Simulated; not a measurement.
# Bi2O4ClGdBr, a composed functional: a self-consistent calculation at fixed positions

Program: an electronic-structure code (development build), plane waves with its own PAW datasets. The cell is a crystal's, with a point defect. It was generated, and needn't be a real material.

## Input

Lengths are in Å, energies in eV and positions fractional. Keys for the starting density, mixing and convergence are left out.

```yaml
crystal:
  lattice:
    - [4.052502, 0.00096, 0.000162]
    - [0.00096, 4.051902, 0.001419]
    - [0.000373, 0.003267, 9.329085]
  atoms:
    - { symbol: Bi, position: [0.523595, 0.550088, 0.707941] }
    - { symbol: Bi, position: [0.508707, 0.514375, 0.299408] }
    - { symbol: O, position: [0.483063, 0.935802, 0.816894] }
    - { symbol: O, position: [0.957568, 0.522457, 0.848795] }
    - { symbol: O, position: [0.478653, 0.043661, 0.159407] }
    - { symbol: O, position: [0.982102, 0.413778, 0.148777] }
    - { symbol: Cl, position: [0.998874, 0.049372, 0.513214] }
    - { symbol: Gd, position: [0.905285, 0.962874, 0.016975] }
    - { symbol: Br, position: [0.47797, 0.132461, 0.483823] }
kpoints:
  mp_grid: { grid: [5, 5, 2], shift: [0.5, 0.5, 0.0] }
magnetization:
  spin_polarized: false
scf:
  occupations: { method: gaussian, width: 0.1463 }
  lower_state_search: "off"
hamiltonian:
  pseudopotentials: { kind: paw }
  xc:
    exchange: { pbe: { weight: 1.0, kappa: 0.943, mu: 0.2743 } }
    correlation: lda
total_charge: -1
basis:
  ecutwfc: 420
```

## Result

- Free energy: -40921.7289 eV per cell, -4546.8588 eV per atom (its zero depends on the PAW datasets)
- Energy extrapolated to zero smearing: -40921.6695 eV per cell
- Valence electrons: 87
- k-points at the start of the run: 26
- Spin: not polarised

Electrons near each atom are the smooth valence density's integral over a sphere (radii in Å: Bi 1.40, O 0.95, Cl 1.28, Gd 1.40, Br 1.40). The spheres may overlap, only waves up to 11 Å⁻¹ are summed, and the values aren't ionic charges.

| Atom | Electrons |
|---|---|
| Bi 1 | 13.21 |
| Bi 2 | 12.99 |
| O 3 | 5.82 |
| O 4 | 5.67 |
| O 5 | 5.71 |
| O 6 | 5.66 |
| Cl 7 | 6.84 |
| Gd 8 | 15.92 |
| Br 9 | 7.27 |

Long-wave Fourier components of the smooth valence density, as its integral over the cell times exp(-iG·r), in electrons:

| h k l | d, Å | Re | Im |
|---|---|---|---|
| 0 0 1 | 9.329 | 8.63 | -1.25 |
| 0 0 2 | 4.665 | -4.45 | -2.91 |
| 1 0 0 | 4.053 | -8.94 | 9.49 |
| 0 1 0 | 4.052 | 0.41 | 1.10 |
| 0 1 1 | 3.717 | 2.09 | 3.58 |
| 1 0 1 | 3.717 | 15.3 | 6.58 |
| 1 0 -1 | 3.717 | 17.0 | 8.14 |
| 0 1 -1 | 3.716 | 17.1 | 6.19 |
| 0 0 3 | 3.110 | -1.75 | -6.58 |
| 0 1 2 | 3.060 | 22.7 | -8.28 |
| 1 0 2 | 3.059 | 25.8 | 1.16 |
| 1 0 -2 | 3.059 | 24.1 | 7.40 |
| 0 1 -2 | 3.058 | 30.4 | 0.91 |
| 1 1 0 | 2.866 | 5.90 | -1.03 |

This state isn't known to be the ground state.
